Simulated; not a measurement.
# Cr4F12, PBE +U: a self-consistent calculation at fixed positions

Program: an electronic-structure code (development build), plane waves with its own PAW datasets. The cell matches entry 2102658 of the Crystallography Open Database, at 1.015 times its volume per atom.

## Input

Lengths are in Å, energies in eV and positions fractional. Keys for the starting density, mixing and convergence are left out.

```yaml
crystal:
  lattice:
    - [2.33088915, -1.34574651, 8.82597997]
    - [-2.33088915, 1.34573645, 4.41298998]
    - [2.33088915, 4.03721941, 0.0]
  atoms:
    - { symbol: Cr, position: [0.0, 0.0, 0.0] }
    - { symbol: Cr, position: [0.5, 0.0, 0.5] }
    - { symbol: Cr, position: [0.0, 0.5, 0.5] }
    - { symbol: Cr, position: [0.5, 0.5, 0.0] }
    - { symbol: F, position: [0.08, 0.59, 0.83] }
    - { symbol: F, position: [0.58, 0.59, 0.33] }
    - { symbol: F, position: [0.42, 0.91, 0.83] }
    - { symbol: F, position: [0.92, 0.91, 0.33] }
    - { symbol: F, position: [0.25, 0.25, 0.34] }
    - { symbol: F, position: [0.75, 0.25, 0.84] }
    - { symbol: F, position: [0.42, 0.41, 0.67] }
    - { symbol: F, position: [0.92, 0.41, 0.17] }
    - { symbol: F, position: [0.08, 0.09, 0.67] }
    - { symbol: F, position: [0.58, 0.09, 0.17] }
    - { symbol: F, position: [0.25, 0.75, 0.16] }
    - { symbol: F, position: [0.75, 0.75, 0.66] }
kpoints:
  mp_grid: { grid: [3, 5, 4], shift: [0.5, 0.5, 0.0] }
magnetization:
  spin_polarized: true
scf:
  occupations: { method: gaussian, width: 0.0565 }
hamiltonian:
  pseudopotentials: { kind: paw }
  xc: pbe
  hubbard:
    projectors: all-electron-ortho-atomic
    sites: [{ species: Cr, l: d, u_eff: 3.39 }]
basis:
  ecutwfc: 420
```

## Result

- Free energy: -23212.5732 eV per cell, -1450.7858 eV per atom (its zero depends on the PAW datasets)
- Energy extrapolated to zero smearing: -23212.5732 eV per cell
- Valence electrons: 140
- k-points at the start of the run: 31 (the crystal's symmetry wasn't imposed)
- Spin: collinear
- Total spin moment of the cell: about -12.0 μB

Electrons near each atom are the smooth valence density's integral over a sphere (radii in Å: Cr 1.40, F 0.96). The spheres may overlap, only waves up to 11 Å⁻¹ are summed, and the values aren't ionic charges. The spin moments are the program's own, from other spheres that don't overlap.

| Atom | Electrons | Spin moment, μB |
|---|---|---|
| Cr 1 | 14.41 | -2.39 |
| Cr 2 | 14.41 | -2.39 |
| Cr 3 | 14.41 | -2.39 |
| Cr 4 | 14.41 | -2.39 |
| F 5 | 6.79 | -0.01 |
| F 6 | 6.79 | -0.01 |
| F 7 | 6.79 | -0.01 |
| F 8 | 6.79 | -0.01 |
| F 9 | 6.79 | -0.01 |
| F 10 | 6.79 | -0.01 |
| F 11 | 6.79 | -0.01 |
| F 12 | 6.79 | -0.01 |
| F 13 | 6.79 | -0.01 |
| F 14 | 6.79 | -0.01 |
| F 15 | 6.79 | -0.01 |
| F 16 | 6.79 | -0.01 |

Long-wave Fourier components of the smooth valence density, as its integral over the cell times exp(-iG·r), in electrons:

| h k l | d, Å | Re | Im |
|---|---|---|---|
| 2 0 0 | 3.447 | 41.2 | 0.00 |
| 1 1 -1 | 3.447 | 41.2 | 0.00 |
| 1 1 1 | 3.447 | 41.2 | 0.00 |
| 3 1 -1 | 2.560 | 31.5 | 0.00 |
| 3 1 1 | 2.560 | 31.5 | 0.00 |
| 2 2 0 | 2.560 | 31.5 | 0.00 |
| 0 0 2 | 2.331 | 3.03 | 0.00 |
| 1 -1 -1 | 2.331 | 3.03 | 0.00 |
| 1 -1 1 | 2.331 | 3.03 | 0.00 |
| 4 2 0 | 2.207 | -23.7 | 0.00 |
| 3 0 -1 | 2.061 | -42.8 | 0.00 |
| 2 1 -2 | 2.061 | 42.8 | 0.00 |
| 3 0 1 | 2.061 | 42.8 | 0.00 |
| 1 2 -1 | 2.061 | -42.8 | 0.00 |

This state isn't known to be the ground state.
